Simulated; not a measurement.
# Zr2Au, r2SCAN: a self-consistent calculation at fixed positions

Program: an electronic-structure code (development build), plane waves with its own PAW datasets. The cell is a known structure type with other elements put in, at an estimated volume. It was generated, and needn't be a real material.

## Input

Lengths are in Å, energies in eV and positions fractional. Keys for the starting density, mixing and convergence are left out.

```yaml
crystal:
  lattice:
    - [0.0, 3.451559, 0.0]
    - [3.451559, 0.0, 0.0]
    - [1.725779, 1.725779, -5.681208]
  atoms:
    - { symbol: Zr, position: [0.3446, 0.3446, 0.3108] }
    - { symbol: Zr, position: [0.6554, 0.6554, 0.6892] }
    - { symbol: Au, position: [0.0, 0.0, 0.0] }
kpoints:
  mp_grid: { grid: [5, 5, 3], shift: [0.0, 0.0, 0.0] }
magnetization:
  spin_polarized: false
scf:
  occupations: { method: tetrahedron }
  lower_state_search: "off"
hamiltonian:
  pseudopotentials: { kind: paw }
  xc: r2scan
basis:
  ecutwfc: 500
```

## Result

- Free energy: -21554.7865 eV per cell, -7184.9288 eV per atom (its zero depends on the PAW datasets)
- Valence electrons: 43
- k-points at the start of the run: 24
- Spin: not polarised

Electrons near each atom are the smooth valence density's integral over a sphere (radii in Å: Zr 1.40, Au 1.40). The spheres may overlap, only waves up to 11 Å⁻¹ are summed, and the values aren't ionic charges.

| Atom | Electrons |
|---|---|
| Zr 1 | 9.85 |
| Zr 2 | 9.85 |
| Au 3 | 17.95 |

Long-wave Fourier components of the smooth valence density, as its integral over the cell times exp(-iG·r), in electrons:

| h k l | d, Å | Re | Im |
|---|---|---|---|
| 0 0 1 | 5.681 | 9.25 | 0.00 |
| 0 1 0 | 3.303 | 5.46 | 0.00 |
| 0 1 1 | 3.303 | 5.46 | 0.00 |
| 1 0 0 | 3.303 | 5.46 | 0.00 |
| 1 0 1 | 3.303 | 5.46 | 0.00 |
| 0 0 2 | 2.841 | 3.37 | 0.00 |
| 0 1 -1 | 2.551 | 19.1 | 0.00 |
| 1 0 2 | 2.551 | 19.1 | 0.00 |
| 1 0 -1 | 2.551 | 19.1 | 0.00 |
| 0 1 2 | 2.551 | 19.1 | 0.00 |
| 1 1 1 | 2.441 | 18.2 | 0.00 |
| 1 -1 0 | 2.441 | 18.2 | 0.00 |
| 1 1 2 | 2.243 | 5.54 | 0.00 |
| 1 1 0 | 2.243 | 5.55 | 0.00 |

This state isn't known to be the ground state.
